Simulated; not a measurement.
# Sr11, r2SCAN: a self-consistent calculation at fixed positions

Program: an electronic-structure code (development build), plane waves with its own PAW datasets. The cell is a slab in vacuum. It was generated, and needn't be a real material.

## Input

Lengths are in Å, energies in eV and positions fractional. Keys for the starting density, mixing and convergence are left out.

```yaml
crystal:
  lattice:
    - [4.202431, 0.0, 0.0]
    - [-1.455476, 4.01922, 0.0]
    - [0.0, 0.0, 47.796789]
  atoms:
    - { symbol: Sr, position: [0.770379, 0.771936, 0.035526] }
    - { symbol: Sr, position: [0.270278, 0.304536, 0.108368] }
    - { symbol: Sr, position: [0.728891, 0.765528, 0.174027] }
    - { symbol: Sr, position: [0.219182, 0.372424, 0.244218] }
    - { symbol: Sr, position: [0.684728, 0.804016, 0.315079] }
    - { symbol: Sr, position: [0.165766, 0.316166, 0.382985] }
    - { symbol: Sr, position: [0.737121, 0.847979, 0.456655] }
    - { symbol: Sr, position: [0.186732, 0.357805, 0.524158] }
    - { symbol: Sr, position: [0.613618, 0.844626, 0.594012] }
    - { symbol: Sr, position: [0.088855, 0.430643, 0.668548] }
    - { symbol: Sr, position: [0.605789, 0.889082, 0.739128] }
kpoints:
  mp_grid: { grid: [5, 5, 1], shift: [0.0, 0.0, 0.0] }
magnetization:
  spin_polarized: false
scf:
  occupations: { method: fermi_dirac }
  lower_state_search: "off"
hamiltonian:
  pseudopotentials: { kind: paw }
  xc: r2scan
basis:
  ecutwfc: 500
```

## Result

- Free energy: -39105.4318 eV per cell, -3555.0393 eV per atom (its zero depends on the PAW datasets)
- Energy extrapolated to zero smearing: -39105.1788 eV per cell
- Valence electrons: 110
- k-points at the start of the run: 13
- Spin: not polarised

Electrons near each atom are the smooth valence density's integral over a sphere (radii in Å: Sr 1.40). The spheres may overlap, only waves up to 11 Å⁻¹ are summed, and the values aren't ionic charges.

| Atom | Electrons |
|---|---|
| Sr 1 | 7.92 |
| Sr 2 | 7.94 |
| Sr 3 | 7.95 |
| Sr 4 | 7.94 |
| Sr 5 | 7.94 |
| Sr 6 | 7.94 |
| Sr 7 | 7.94 |
| Sr 8 | 7.94 |
| Sr 9 | 7.93 |
| Sr 10 | 7.93 |
| Sr 11 | 7.92 |

Long-wave Fourier components of the smooth valence density, as its integral over the cell times exp(-iG·r), in electrons:

| h k l | d, Å | Re | Im |
|---|---|---|---|
| 0 0 1 | 47.797 | -22.2 | -20.1 |
| 0 0 2 | 23.898 | -3.65 | -22.3 |
| 0 0 3 | 15.932 | 5.62 | -11.3 |
| 0 0 4 | 11.949 | 3.71 | -1.13 |
| 0 0 5 | 9.559 | -4.87 | 0.68 |
| 0 0 6 | 7.966 | -1.61 | -7.36 |
| 0 0 7 | 6.828 | 2.35 | -7.84 |
| 0 0 8 | 5.975 | 4.77 | -1.82 |
| 0 0 9 | 5.311 | -0.54 | -3.93 |
| 0 0 10 | 4.780 | -5.45 | -3.68 |
| 0 0 11 | 4.345 | -3.23 | -11.4 |
| 0 1 0 | 4.019 | -2.98 | 8.44 |
| 0 1 1 | 4.005 | -1.77 | 7.11 |
| 0 1 -1 | 4.005 | 2.33 | -2.16 |

This state isn't known to be the ground state.
